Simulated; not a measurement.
# O8Hg2S2, r2SCAN with spin-orbit coupling: a self-consistent calculation at fixed positions

Program: an electronic-structure code (development build), plane waves with its own PAW datasets. The cell is a known structure type with other elements put in, then strained and with its atoms displaced. It was generated, and needn't be a real material.

## Input

Lengths are in Å, energies in eV and positions fractional. Keys for the starting density, mixing and convergence are left out.

```yaml
crystal:
  lattice:
    - [6.340718, 0.000748, -0.003263]
    - [0.000548, 4.645006, 0.001433]
    - [-0.002418, 0.00145, 4.704091]
  atoms:
    - { symbol: O, position: [0.999253, 0.664132, 0.41012] }
    - { symbol: O, position: [0.485596, 0.308654, 0.91921] }
    - { symbol: Hg, position: [0.005533, 0.867241, 0.006367] }
    - { symbol: Hg, position: [0.516779, 0.140493, 0.501422] }
    - { symbol: O, position: [0.99229, 0.320385, 0.797622] }
    - { symbol: O, position: [0.500835, 0.700482, 0.331327] }
    - { symbol: S, position: [0.013063, 0.339978, 0.47646] }
    - { symbol: S, position: [0.501761, 0.640737, 0.996277] }
    - { symbol: O, position: [0.685236, 0.810269, 0.818636] }
    - { symbol: O, position: [0.81507, 0.189905, 0.336477] }
    - { symbol: O, position: [0.310167, 0.789387, 0.817351] }
    - { symbol: O, position: [0.186021, 0.17421, 0.320612] }
kpoints:
  mp_grid: { grid: [3, 4, 4], shift: [0.5, 0.0, 0.5] }
magnetization:
  noncollinear: true
  spin_orbit: true
scf:
  occupations: { method: gaussian, width: 0.2074 }
hamiltonian:
  pseudopotentials: { kind: paw_fr }
  xc: r2scan
basis:
  ecutwfc: 500
```

## Result

- Free energy: -33954.6735 eV per cell, -2829.5561 eV per atom (its zero depends on the PAW datasets)
- Energy extrapolated to zero smearing: -33954.6735 eV per cell
- Valence electrons: 100
- k-points at the start of the run: 24
- Spin: spinor wavefunctions, with every site's spin moment under 0.01 μB

Electrons near each atom are the smooth valence density's integral over a sphere (radii in Å: O 0.95, Hg 1.40, S 1.32). The spheres may overlap, only waves up to 11 Å⁻¹ are summed, and the values aren't ionic charges.

| Atom | Electrons |
|---|---|
| O 1 | 5.89 |
| O 2 | 5.80 |
| Hg 3 | 18.60 |
| Hg 4 | 18.66 |
| O 5 | 5.87 |
| O 6 | 5.76 |
| S 7 | 8.97 |
| S 8 | 7.84 |
| O 9 | 5.76 |
| O 10 | 5.89 |
| O 11 | 5.78 |
| O 12 | 5.89 |

Long-wave Fourier components of the smooth valence density, as the integral over the cell of the density times exp(-iG·r), in electrons:

| h k l | d, Å | Re | Im |
|---|---|---|---|
| 1 0 0 | 6.341 | 0.27 | 0.67 |
| 0 0 1 | 4.704 | -1.47 | -0.43 |
| 0 1 0 | 4.645 | 15.6 | -0.48 |
| 1 0 -1 | 3.780 | 15.0 | 1.62 |
| 1 0 1 | 3.776 | 14.6 | -6.66 |
| 1 1 0 | 3.748 | 1.45 | 10.4 |
| 1 -1 0 | 3.747 | -1.58 | -8.52 |
| 0 1 1 | 3.306 | -2.98 | 20.3 |
| 0 1 -1 | 3.304 | 3.62 | 22.6 |
| 2 0 0 | 3.170 | 35.9 | -2.92 |
| 1 -1 -1 | 2.932 | 21.7 | 1.69 |
| 1 1 -1 | 2.931 | 18.7 | 3.50 |
| 1 1 1 | 2.931 | 17.8 | -2.78 |
| 1 -1 1 | 2.929 | 19.3 | -5.74 |

This state isn't known to be the ground state.
